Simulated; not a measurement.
# S4InZn, r2SCAN: a self-consistent calculation at fixed positions

Program: an electronic-structure code (development build), plane waves with its own PAW datasets. The cell is a crystal's, with a point defect. It was generated, and needn't be a real material.

## Input

Lengths are in Å, energies in eV and positions fractional. Keys for the starting density, mixing and convergence are left out.

```yaml
crystal:
  lattice:
    - [-0.077747, 5.474689, -0.071858]
    - [5.519611, -0.077747, 0.043573]
    - [2.677366, 2.770316, -5.530444]
  atoms:
    - { symbol: S, position: [0.346791, 0.39198, 0.737222] }
    - { symbol: S, position: [0.605741, 0.084158, 0.261174] }
    - { symbol: S, position: [0.914044, 0.876724, 0.732519] }
    - { symbol: S, position: [0.129392, 0.64808, 0.263385] }
    - { symbol: In, position: [0.747666, 0.248081, 0.498477] }
    - { symbol: Zn, position: [0.003467, 0.995776, 0.002469] }
kpoints:
  mp_grid: { grid: [4, 4, 3], shift: [0.0, 0.0, 0.0] }
magnetization:
  spin_polarized: false
scf:
  occupations: { method: tetrahedron }
  lower_state_search: "off"
hamiltonian:
  pseudopotentials: { kind: paw }
  xc: r2scan
basis:
  ecutwfc: 500
```

## Result

- Free energy: -12560.2220 eV per cell, -2093.3703 eV per atom (its zero depends on the PAW datasets)
- Valence electrons: 49
- k-points at the start of the run: 26
- Spin: not polarised

Electrons near each atom are the smooth valence density's integral over a sphere (radii in Å: S 1.32, In 1.40, Zn 1.40). The spheres may overlap, only waves up to 11 Å⁻¹ are summed, and the values aren't ionic charges.

| Atom | Electrons |
|---|---|
| S 1 | 5.10 |
| S 2 | 5.11 |
| S 3 | 5.08 |
| S 4 | 5.10 |
| In 5 | 11.49 |
| Zn 6 | 11.34 |

Long-wave Fourier components of the smooth valence density, as its integral over the cell times exp(-iG·r), in electrons:

| h k l | d, Å | Re | Im |
|---|---|---|---|
| 0 0 1 | 5.514 | -1.74 | -0.29 |
| 0 1 0 | 4.965 | 11.2 | -8.28 |
| 1 0 1 | 4.953 | 11.1 | -8.72 |
| 0 1 1 | 4.905 | 10.8 | 8.51 |
| 1 0 0 | 4.852 | 10.8 | 8.04 |
| 1 -1 0 | 3.941 | 0.22 | -0.24 |
| 1 1 1 | 3.832 | 0.28 | -0.27 |
| 1 -1 1 | 3.252 | 16.6 | 11.0 |
| 1 -1 -1 | 3.162 | 16.5 | -11.3 |
| 1 1 2 | 3.158 | 16.7 | -10.8 |
| 1 1 0 | 3.136 | 16.3 | 11.0 |
| 1 0 2 | 3.089 | 7.76 | 8.08 |
| 0 1 -1 | 3.081 | 7.75 | 8.72 |
| 0 1 2 | 3.038 | 8.09 | -8.53 |

This state isn't known to be the ground state.
